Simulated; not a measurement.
# Zn4Pr4, PBE: a self-consistent calculation at fixed positions

Program: an electronic-structure code (development build), plane waves with its own PAW datasets. The cell is strained, with displaced atoms. It was generated, and needn't be a real material.

## Input

Lengths are in Å, energies in eV and positions fractional. Keys for the starting density, mixing and convergence are left out.

```yaml
crystal:
  lattice:
    - [7.169203, 3.5706, 0.000287]
    - [-0.013029, 7.167259, -0.009301]
    - [0.002469, -0.004651, 3.591532]
  atoms:
    - { symbol: Zn, position: [0.248122, 0.139798, 0.517223] }
    - { symbol: Zn, position: [0.255421, 0.630815, 0.45278] }
    - { symbol: Zn, position: [0.753847, 0.393069, 0.54575] }
    - { symbol: Zn, position: [0.748402, 0.863059, 0.481993] }
    - { symbol: Pr, position: [0.994656, 0.001973, 0.983559] }
    - { symbol: Pr, position: [0.033333, 0.494071, 0.953693] }
    - { symbol: Pr, position: [0.500607, 0.253418, 0.988209] }
    - { symbol: Pr, position: [0.504576, 0.756463, 0.056863] }
kpoints:
  mp_grid: { grid: [3, 3, 5], shift: [0.0, 0.5, 0.0] }
magnetization:
  spin_polarized: false
scf:
  occupations: { method: fermi_dirac }
  lower_state_search: "off"
hamiltonian:
  pseudopotentials: { kind: paw }
  xc: pbe
basis:
  ecutwfc: 420
```

## Result

- Free energy: -41014.1395 eV per cell, -5126.7674 eV per atom (its zero depends on the PAW datasets)
- Energy extrapolated to zero smearing: -41013.3055 eV per cell
- Valence electrons: 100
- k-points at the start of the run: 23
- Spin: not polarised

Electrons near each atom are the smooth valence density's integral over a sphere (radii in Å: Zn 1.40, Pr 1.40). The spheres may overlap, only waves up to 11 Å⁻¹ are summed, and the values aren't ionic charges.

| Atom | Electrons |
|---|---|
| Zn 1 | 11.33 |
| Zn 2 | 11.36 |
| Zn 3 | 11.25 |
| Zn 4 | 11.30 |
| Pr 5 | 10.50 |
| Pr 6 | 10.52 |
| Pr 7 | 10.53 |
| Pr 8 | 10.51 |

Long-wave Fourier components of the smooth valence density, as its integral over the cell times exp(-iG·r), in electrons:

| h k l | d, Å | Re | Im |
|---|---|---|---|
| 1 0 0 | 7.176 | -0.34 | -1.57 |
| 0 1 0 | 6.421 | -1.71 | 0.55 |
| 1 1 0 | 6.403 | -2.17 | 0.46 |
| 1 -1 0 | 3.986 | 2.01 | 1.99 |
| 2 1 0 | 3.972 | 2.53 | 1.27 |
| 0 0 1 | 3.591 | -9.06 | 0.68 |
| 2 0 0 | 3.588 | -9.78 | -2.18 |
| 1 2 0 | 3.584 | -8.69 | 1.47 |
| 1 0 1 | 3.213 | -2.66 | 3.35 |
| 0 2 0 | 3.211 | -1.61 | 0.93 |
| 1 0 -1 | 3.210 | 2.77 | -5.06 |
| 2 2 0 | 3.201 | 1.47 | -0.40 |
| 0 1 -1 | 3.139 | -6.13 | -0.02 |
| 1 1 -1 | 3.135 | -0.13 | 4.01 |

This state isn't known to be the ground state.
